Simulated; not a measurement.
# Ho2Cr2As2O2, LDA: a self-consistent calculation at fixed positions

Program: an electronic-structure code (development build), plane waves with its own PAW datasets. The cell is a known structure type with other elements put in, then strained and with its atoms displaced. It was generated, and needn't be a real material.

## Input

Lengths are in Å, energies in eV and positions fractional. Keys for the starting density, mixing and convergence are left out.

```yaml
crystal:
  lattice:
    - [3.967378, -0.05852, 0.046967]
    - [-0.05852, 4.070635, 0.110056]
    - [0.105006, 0.24606, 8.784159]
  atoms:
    - { symbol: Ho, position: [0.208756, 0.259711, 0.126466] }
    - { symbol: Ho, position: [0.806999, 0.730124, 0.872548] }
    - { symbol: Cr, position: [0.799779, 0.228652, 0.516648] }
    - { symbol: Cr, position: [0.227599, 0.734484, 0.498276] }
    - { symbol: As, position: [0.26071, 0.272181, 0.658299] }
    - { symbol: As, position: [0.755527, 0.729085, 0.32164] }
    - { symbol: O, position: [0.787176, 0.277374, 0.999468] }
    - { symbol: O, position: [0.256336, 0.7802, 4.6e-05] }
kpoints:
  mp_grid: { grid: [5, 5, 2], shift: [0.5, 0.0, 0.5] }
magnetization:
  spin_polarized: false
scf:
  occupations: { method: fermi_dirac }
  lower_state_search: "off"
hamiltonian:
  pseudopotentials: { kind: paw }
  xc: lda
basis:
  ecutwfc: 420
```

## Result

- Free energy: -39505.2070 eV per cell, -4938.1509 eV per atom (its zero depends on the PAW datasets)
- Energy extrapolated to zero smearing: -39504.4649 eV per cell
- Valence electrons: 112
- k-points at the start of the run: 25
- Spin: not polarised

Electrons near each atom are the smooth valence density's integral over a sphere (radii in Å: Ho 1.40, Cr 1.40, As 1.40, O 0.95). The spheres may overlap, only waves up to 11 Å⁻¹ are summed, and the values aren't ionic charges.

| Atom | Electrons |
|---|---|
| Ho 1 | 19.11 |
| Ho 2 | 19.10 |
| Cr 3 | 13.50 |
| Cr 4 | 13.47 |
| As 5 | 14.42 |
| As 6 | 14.12 |
| O 7 | 5.70 |
| O 8 | 5.64 |

Long-wave Fourier components of the smooth valence density, as its integral over the cell times exp(-iG·r), in electrons:

| h k l | d, Å | Re | Im |
|---|---|---|---|
| 0 0 1 | 8.772 | -1.18 | 0.46 |
| 0 0 2 | 4.386 | 19.9 | -3.69 |
| 0 1 0 | 4.065 | -5.70 | -0.04 |
| 1 0 0 | 3.965 | 15.2 | -1.03 |
| 0 1 1 | 3.769 | -1.82 | 0.48 |
| 1 0 1 | 3.648 | 0.55 | 1.57 |
| 0 1 -1 | 3.612 | 0.32 | 1.51 |
| 1 0 -1 | 3.580 | 5.23 | 0.77 |
| 0 1 2 | 3.067 | -44.9 | -3.02 |
| 1 0 2 | 2.979 | -35.8 | -1.42 |
| 0 0 3 | 2.924 | -9.21 | 6.17 |
| 1 0 -2 | 2.905 | 44.8 | -4.50 |
| 0 1 -2 | 2.902 | 46.8 | -1.20 |
| 1 -1 0 | 2.882 | 17.6 | 0.28 |

This state isn't known to be the ground state.
